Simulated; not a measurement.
# SbCdNa, a composed functional: a self-consistent calculation at fixed positions

Program: an electronic-structure code (development build), plane waves with its own PAW datasets. The cell is a known structure type with other elements put in, at an estimated volume. It was generated, and needn't be a real material.

## Input

Lengths are in Å, energies in eV and positions fractional. Keys for the starting density, mixing and convergence are left out.

```yaml
crystal:
  lattice:
    - [0.0, 3.207013, 3.207013]
    - [3.207013, 0.0, 3.207013]
    - [3.207013, 3.207013, 0.0]
  atoms:
    - { symbol: Sb, position: [0.0, 0.0, 0.0] }
    - { symbol: Cd, position: [0.5, 0.5, 0.5] }
    - { symbol: Na, position: [0.25, 0.25, 0.25] }
kpoints:
  mp_grid: { grid: [5, 5, 5], shift: [0.0, 0.0, 0.0] }
magnetization:
  spin_polarized: false
scf:
  occupations: { method: fermi_dirac, width: 0.1113 }
  lower_state_search: "off"
hamiltonian:
  pseudopotentials: { kind: paw }
  xc: { exchange: { pbe: 0.5, slater: 0.5 }, correlation: lyp }
basis:
  ecutwfc: 420
```

## Result

- Free energy: -16003.9903 eV per cell, -5334.6634 eV per atom (its zero depends on the PAW datasets)
- Energy extrapolated to zero smearing: -16003.9677 eV per cell
- Valence electrons: 44
- k-points at the start of the run: 10
- Spin: not polarised

Electrons near each atom are the smooth valence density's integral over a sphere (radii in Å: Sb 1.40, Cd 1.40, Na 1.40). The spheres may overlap, only waves up to 11 Å⁻¹ are summed, and the values aren't ionic charges.

| Atom | Electrons |
|---|---|
| Sb 1 | 13.19 |
| Cd 2 | 18.74 |
| Na 3 | 8.74 |

Long-wave Fourier components of the smooth valence density, as the integral over the cell of the density times exp(-iG·r), in electrons:

| h k l | d, Å | Re | Im |
|---|---|---|---|
| 0 0 1 | 3.703 | -4.76 | -7.17 |
| 0 1 0 | 3.703 | -4.76 | -7.17 |
| 1 0 0 | 3.703 | -4.76 | -7.17 |
| 1 1 1 | 3.703 | -4.76 | 7.17 |
| 0 1 1 | 3.207 | 16.6 | 0.00 |
| 1 0 1 | 3.207 | 16.6 | 0.00 |
| 1 1 0 | 3.207 | 16.6 | 0.00 |
| 0 1 -1 | 2.268 | 23.1 | 0.00 |
| 1 0 -1 | 2.268 | 23.1 | 0.00 |
| 1 1 2 | 2.268 | 23.1 | 0.00 |
| 1 2 1 | 2.268 | 23.1 | 0.00 |
| 1 -1 0 | 2.268 | 23.1 | 0.00 |
| 2 1 1 | 2.268 | 23.1 | 0.00 |
| 0 1 2 | 1.934 | -3.26 | 5.15 |

This state isn't known to be the ground state.
